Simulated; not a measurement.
# GeCu2Se4Be, PBE +U with spin-orbit coupling: a self-consistent calculation at fixed positions

Program: an electronic-structure code (development build), plane waves with its own PAW datasets. The cell is a known structure type with other elements put in, then strained and with its atoms displaced. It was generated, and needn't be a real material.

## Input

Lengths are in Å, energies in eV and positions fractional. Keys for the starting density, mixing and convergence are left out.

```yaml
crystal:
  lattice:
    - [-0.009055, 5.645703, -0.057929]
    - [5.593584, -0.009055, -0.031691]
    - [2.822734, 2.87402, -5.367922]
  atoms:
    - { symbol: Ge, position: [0.49746, 0.508379, 0.016585] }
    - { symbol: Cu, position: [0.24608, 0.745645, 0.513233], spin: 1, spin_axis: [0.42059, 0.42823, -0.79983] }
    - { symbol: Cu, position: [0.761545, 0.267989, 0.493383], spin: 1, spin_axis: [0.42059, 0.42823, -0.79983] }
    - { symbol: Se, position: [0.401995, 0.404304, 0.730988] }
    - { symbol: Se, position: [0.598688, 0.125214, 0.256289] }
    - { symbol: Se, position: [0.876964, 0.857658, 0.724424] }
    - { symbol: Se, position: [0.138083, 0.587009, 0.27067] }
    - { symbol: Be, position: [0.012243, 0.003803, 0.997912] }
kpoints:
  mp_grid: { grid: [4, 4, 4], shift: [0.5, 0.5, 0.0] }
magnetization:
  noncollinear: true
  spin_orbit: true
scf:
  occupations: { method: fermi_dirac, width: 0.1383 }
hamiltonian:
  pseudopotentials: { kind: paw_fr }
  xc: pbe
  hubbard:
    projectors: all-electron-ortho-atomic
    sites: [{ species: Cu, l: d, u_eff: 3.38 }]
total_charge: -2
basis:
  ecutwfc: 420
```

## Result

- Free energy: -39496.6071 eV per cell, -4937.0759 eV per atom (its zero depends on the PAW datasets)
- Energy extrapolated to zero smearing: -39496.5056 eV per cell
- Valence electrons: 120
- k-points at the start of the run: 64
- Spin: spinor wavefunctions, with every site's spin moment under 0.01 μB

Electrons near each atom are the smooth valence density's integral over a sphere (radii in Å: Ge 1.40, Cu 1.40, Se 1.40, Be 1.31). The spheres may overlap, only waves up to 11 Å⁻¹ are summed, and the values aren't ionic charges.

| Atom | Electrons |
|---|---|
| Ge 1 | 13.53 |
| Cu 2 | 19.06 |
| Cu 3 | 18.90 |
| Se 4 | 15.31 |
| Se 5 | 15.31 |
| Se 6 | 15.38 |
| Se 7 | 15.50 |
| Be 8 | 1.48 |

Eigenvalues of the Hubbard occupation matrices (spin and orbital together):

- Cu 2 3d: 0.98 0.98 0.98 0.98 0.99 0.99 0.99 0.99 0.99 0.99
- Cu 3 3d: 0.98 0.98 0.99 0.99 0.99 0.99 0.99 0.99 0.99 0.99

Long-wave Fourier components of the smooth valence density, as its integral over the cell times exp(-iG·r), in electrons:

| h k l | d, Å | Re | Im |
|---|---|---|---|
| 0 0 1 | 5.322 | -27.4 | -0.67 |
| 1 0 1 | 5.030 | -15.1 | 2.34 |
| 0 1 1 | 4.975 | -14.6 | -0.34 |
| 1 0 0 | 4.945 | -12.7 | -1.15 |
| 0 1 0 | 4.928 | -17.8 | 1.03 |
| 1 -1 0 | 3.980 | -19.7 | 0.63 |
| 1 1 1 | 3.966 | -19.7 | 2.83 |
| 1 1 2 | 3.216 | 43.3 | -50.1 |
| 1 -1 1 | 3.197 | 42.0 | 43.6 |
| 1 -1 -1 | 3.177 | 36.1 | -41.4 |
| 1 1 0 | 3.146 | 39.2 | 41.5 |
| 1 0 2 | 3.032 | -5.46 | 3.34 |
| 0 1 2 | 3.012 | -3.34 | 0.64 |
| 0 1 -1 | 2.981 | -0.11 | -1.01 |

This state isn't known to be the ground state.
